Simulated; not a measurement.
# Co4Cr8, r2SCAN: a self-consistent calculation at fixed positions

Program: an electronic-structure code (development build), plane waves with its own PAW datasets. The cell is strained, with displaced atoms. It was generated, and needn't be a real material.

## Input

Lengths are in Å, energies in eV and positions fractional. Keys for the starting density, mixing and convergence are left out.

```yaml
crystal:
  lattice:
    - [-4.246331, 0.183139, 4.295522]
    - [4.174083, -0.026979, 4.223274]
    - [-0.210119, 8.401262, 0.15616]
  atoms:
    - { symbol: Co, position: [0.995272, 0.99063, 0.962059] }
    - { symbol: Co, position: [0.558228, 0.490694, 0.50182] }
    - { symbol: Co, position: [0.040166, 0.498404, 0.180483] }
    - { symbol: Co, position: [0.517129, 0.024305, 0.761178] }
    - { symbol: Cr, position: [0.989319, 0.245404, 0.61938] }
    - { symbol: Cr, position: [0.470164, 0.702775, 0.141702] }
    - { symbol: Cr, position: [0.212992, 0.476017, 0.875326] }
    - { symbol: Cr, position: [0.741931, 0.977036, 0.366663] }
    - { symbol: Cr, position: [0.297405, 0.007354, 0.377768] }
    - { symbol: Cr, position: [0.779547, 0.536757, 0.862493] }
    - { symbol: Cr, position: [0.021736, 0.76191, 0.60537] }
    - { symbol: Cr, position: [0.463541, 0.315201, 0.101501] }
kpoints:
  mp_grid: { grid: [3, 3, 2], shift: [0.0, 0.5, 0.0] }
magnetization:
  spin_polarized: false
scf:
  occupations: { method: fermi_dirac, width: 0.0505 }
  lower_state_search: "off"
hamiltonian:
  pseudopotentials: { kind: paw }
  xc: r2scan
basis:
  ecutwfc: 500
```

## Result

- Free energy: -47546.4164 eV per cell, -3962.2014 eV per atom (its zero depends on the PAW datasets)
- Energy extrapolated to zero smearing: -47546.2745 eV per cell
- Valence electrons: 180
- k-points at the start of the run: 10
- Spin: not polarised

Electrons near each atom are the smooth valence density's integral over a sphere (radii in Å: Co 1.39, Cr 1.40). The spheres may overlap, only waves up to 11 Å⁻¹ are summed, and the values aren't ionic charges.

| Atom | Electrons |
|---|---|
| Co 1 | 15.76 |
| Co 2 | 15.76 |
| Co 3 | 15.90 |
| Co 4 | 15.74 |
| Cr 5 | 12.69 |
| Cr 6 | 12.88 |
| Cr 7 | 12.79 |
| Cr 8 | 12.65 |
| Cr 9 | 12.74 |
| Cr 10 | 12.74 |
| Cr 11 | 12.69 |
| Cr 12 | 12.92 |

Long-wave Fourier components of the smooth valence density, as its integral over the cell times exp(-iG·r), in electrons:

| h k l | d, Å | Re | Im |
|---|---|---|---|
| 0 0 1 | 8.389 | 6.01 | 4.90 |
| 1 0 0 | 6.031 | 1.91 | -1.55 |
| 0 1 0 | 5.937 | -7.21 | 0.13 |
| 1 0 1 | 5.045 | -2.29 | 3.29 |
| 0 1 -1 | 4.869 | -19.9 | -5.34 |
| 0 1 1 | 4.825 | -9.44 | 3.36 |
| 1 0 -1 | 4.761 | 13.6 | -22.3 |
| 1 1 0 | 4.257 | -3.86 | 5.62 |
| 1 -1 0 | 4.206 | 3.87 | -0.81 |
| 0 0 2 | 4.195 | 5.70 | -1.86 |
| 1 1 1 | 3.853 | -5.79 | 7.30 |
| 1 -1 1 | 3.837 | 9.72 | 5.39 |
| 1 1 -1 | 3.742 | -6.11 | 12.8 |
| 1 -1 -1 | 3.687 | -6.01 | 10.9 |

This state isn't known to be the ground state.
